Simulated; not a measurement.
# BaFe2CoO5, r2SCAN: a self-consistent calculation at fixed positions

Program: an electronic-structure code (development build), plane waves with its own PAW datasets. The cell is a known structure type with other elements put in, at an estimated volume. It was generated, and needn't be a real material.

## Input

Lengths are in Å, energies in eV and positions fractional. Keys for the starting density, mixing and convergence are left out.

```yaml
crystal:
  lattice:
    - [0.0, 5.277342, 0.0]
    - [3.417802, 0.0, 0.0]
    - [1.708901, 2.638671, -5.240023]
  atoms:
    - { symbol: Ba, position: [0.0, 0.0, 0.0] }
    - { symbol: Fe, position: [0.7036, 0.2036, 0.5928] }
    - { symbol: Fe, position: [0.2964, 0.7964, 0.4072] }
    - { symbol: Co, position: [0.5, 0.5, 0.0] }
    - { symbol: O, position: [0.5, 0.0, 0.0] }
    - { symbol: O, position: [0.109, 0.351, 0.298] }
    - { symbol: O, position: [0.593, 0.351, 0.298] }
    - { symbol: O, position: [0.891, 0.649, 0.702] }
    - { symbol: O, position: [0.407, 0.649, 0.702] }
kpoints:
  mp_grid: { grid: [4, 6, 4], shift: [0.0, 0.0, 0.0] }
magnetization:
  spin_polarized: false
scf:
  occupations: { method: tetrahedron }
  lower_state_search: "off"
hamiltonian:
  pseudopotentials: { kind: paw }
  xc: r2scan
basis:
  ecutwfc: 500
```

## Result

- Free energy: -22906.6678 eV per cell, -2545.1853 eV per atom (its zero depends on the PAW datasets)
- Valence electrons: 89
- k-points at the start of the run: 34
- Spin: not polarised

Electrons near each atom are the smooth valence density's integral over a sphere (radii in Å: Ba 1.40, Fe 1.40, Co 1.39, O 0.95). The spheres may overlap, only waves up to 11 Å⁻¹ are summed, and the values aren't ionic charges.

| Atom | Electrons |
|---|---|
| Ba 1 | 7.55 |
| Fe 2 | 15.60 |
| Fe 3 | 15.60 |
| Co 4 | 18.48 |
| O 5 | 5.96 |
| O 6 | 5.67 |
| O 7 | 5.67 |
| O 8 | 5.67 |
| O 9 | 5.67 |

Long-wave Fourier components of the smooth valence density, as its integral over the cell times exp(-iG·r), in electrons:

| h k l | d, Å | Re | Im |
|---|---|---|---|
| 0 0 1 | 5.240 | -2.57 | 0.00 |
| 1 0 0 | 4.713 | -22.3 | 0.00 |
| 1 0 1 | 4.713 | -22.3 | 0.00 |
| 0 1 0 | 3.249 | -8.67 | 0.00 |
| 0 1 1 | 3.249 | -8.67 | 0.00 |
| 1 0 2 | 2.913 | 4.49 | 0.00 |
| 1 0 -1 | 2.913 | 4.49 | 0.00 |
| 1 1 1 | 2.869 | -10.2 | 0.00 |
| 1 -1 0 | 2.869 | -10.2 | 0.00 |
| 2 0 1 | 2.639 | 23.0 | 0.00 |
| 0 0 2 | 2.620 | 13.1 | 0.00 |
| 1 1 0 | 2.516 | 26.5 | 0.00 |
| 1 1 2 | 2.516 | 26.5 | 0.00 |
| 1 -1 1 | 2.516 | 26.5 | 0.00 |

This state isn't known to be the ground state.
